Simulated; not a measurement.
# NaCa2Ge2, PBE with spin-orbit coupling: a self-consistent calculation at fixed positions

Program: an electronic-structure code (development build), plane waves with its own PAW datasets. The cell is a known structure type with other elements put in, then strained and with its atoms displaced. It was generated, and needn't be a real material.

## Input

Lengths are in Å, energies in eV and positions fractional. Keys for the starting density, mixing and convergence are left out.

```yaml
crystal:
  lattice:
    - [3.952457, 0.033711, 0.017297]
    - [-1.947034, 3.528387, -0.070113]
    - [-1.926801, 1.002009, 9.182572]
  atoms:
    - { symbol: Na, position: [0.063686, 0.957365, 0.037185] }
    - { symbol: Ca, position: [0.193871, 0.819674, 0.646025] }
    - { symbol: Ca, position: [0.768832, 0.182469, 0.37717] }
    - { symbol: Ge, position: [0.322759, 0.535052, 0.23513] }
    - { symbol: Ge, position: [0.589171, 0.371339, 0.779811] }
kpoints:
  mp_grid: { grid: [5, 5, 2], shift: [0.5, 0.5, 0.0] }
magnetization:
  noncollinear: true
  spin_orbit: true
scf:
  occupations: { method: gaussian, width: 0.0401 }
hamiltonian:
  pseudopotentials: { kind: paw_fr }
  xc: pbe
basis:
  ecutwfc: 420
```

## Result

- Free energy: -13708.0649 eV per cell, -2741.6130 eV per atom (its zero depends on the PAW datasets)
- Energy extrapolated to zero smearing: -13708.0619 eV per cell
- Valence electrons: 57
- k-points at the start of the run: 26
- Spin: spinor wavefunctions, with every site's spin moment under 0.01 μB

Electrons near each atom are the smooth valence density's integral over a sphere (radii in Å: Na 1.40, Ca 1.40, Ge 1.40). The spheres may overlap, only waves up to 11 Å⁻¹ are summed, and the values aren't ionic charges.

| Atom | Electrons |
|---|---|
| Na 1 | 8.31 |
| Ca 2 | 8.74 |
| Ca 3 | 8.68 |
| Ge 4 | 12.90 |
| Ge 5 | 12.86 |

Long-wave Fourier components of the smooth valence density, as its integral over the cell times exp(-iG·r), in electrons:

| h k l | d, Å | Re | Im |
|---|---|---|---|
| 0 0 1 | 9.207 | -0.06 | -1.28 |
| 0 0 2 | 4.604 | -17.5 | -1.08 |
| 0 1 0 | 3.530 | -5.53 | -3.52 |
| 1 0 0 | 3.446 | -4.17 | -6.25 |
| 0 1 1 | 3.403 | 2.69 | 3.10 |
| 1 -1 -1 | 3.390 | -12.4 | -3.36 |
| 1 0 -1 | 3.379 | 8.95 | 1.05 |
| 1 -1 0 | 3.345 | 0.44 | -5.57 |
| 0 1 -1 | 3.198 | -0.61 | -0.47 |
| 1 0 1 | 3.094 | -3.75 | -7.41 |
| 0 0 3 | 3.069 | 6.61 | -5.26 |
| 1 -1 -2 | 3.040 | 5.05 | 0.10 |
| 1 0 -2 | 2.955 | 31.6 | 9.03 |
| 1 -1 1 | 2.945 | 33.9 | -5.84 |

This state isn't known to be the ground state.
